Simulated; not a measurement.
# Ga4Os2, r2SCAN: a self-consistent calculation at fixed positions

Program: an electronic-structure code (development build), plane waves with its own PAW datasets. The cell is a known structure type with other elements put in, at an estimated volume. It was generated, and needn't be a real material.

## Input

Lengths are in Å, energies in eV and positions fractional. Keys for the starting density, mixing and convergence are left out.

```yaml
crystal:
  lattice:
    - [5.34149, 0.0, 0.0]
    - [0.0, 6.010983, 0.0]
    - [0.0, 0.0, 2.887585]
  atoms:
    - { symbol: Ga, position: [0.18, 0.36, 0.0] }
    - { symbol: Ga, position: [0.82, 0.64, 0.0] }
    - { symbol: Ga, position: [0.68, 0.14, 0.5] }
    - { symbol: Ga, position: [0.32, 0.86, 0.5] }
    - { symbol: Os, position: [0.0, 0.0, 0.0] }
    - { symbol: Os, position: [0.5, 0.5, 0.5] }
kpoints:
  mp_grid: { grid: [4, 3, 6], shift: [0.0, 0.5, 0.0] }
magnetization:
  spin_polarized: false
scf:
  occupations: { method: fermi_dirac }
  lower_state_search: "off"
hamiltonian:
  pseudopotentials: { kind: paw }
  xc: r2scan
basis:
  ecutwfc: 500
```

## Result

- Free energy: -37952.9011 eV per cell, -6325.4835 eV per atom (its zero depends on the PAW datasets)
- Energy extrapolated to zero smearing: -37952.8399 eV per cell
- Valence electrons: 84
- k-points at the start of the run: 24
- Spin: not polarised

Electrons near each atom are the smooth valence density's integral over a sphere (radii in Å: Ga 1.40, Os 1.40). The spheres may overlap, only waves up to 11 Å⁻¹ are summed, and the values aren't ionic charges.

| Atom | Electrons |
|---|---|
| Ga 1 | 12.57 |
| Ga 2 | 12.57 |
| Ga 3 | 12.57 |
| Ga 4 | 12.57 |
| Os 5 | 15.37 |
| Os 6 | 15.37 |

Long-wave Fourier components of the smooth valence density, as its integral over the cell times exp(-iG·r), in electrons:

| h k l | d, Å | Re | Im |
|---|---|---|---|
| 1 1 0 | 3.993 | 12.0 | 0.00 |
| 1 -1 0 | 3.993 | 12.0 | 0.00 |
| 0 2 0 | 3.006 | 11.5 | 0.00 |
| 2 0 0 | 2.671 | -5.67 | 0.00 |
| 1 2 0 | 2.619 | 29.8 | 0.00 |
| 1 -2 0 | 2.619 | -29.8 | 0.00 |
| 0 1 1 | 2.603 | -5.72 | 0.00 |
| 0 1 -1 | 2.603 | -5.72 | 0.00 |
| 1 0 1 | 2.540 | 29.1 | 0.00 |
| 1 0 -1 | 2.540 | 29.1 | 0.00 |
| 2 1 0 | 2.441 | -19.0 | 0.00 |
| 2 -1 0 | 2.441 | 19.0 | 0.00 |
| 1 1 1 | 2.340 | -21.7 | 0.00 |
| 1 1 -1 | 2.340 | -21.7 | 0.00 |

This state isn't known to be the ground state.
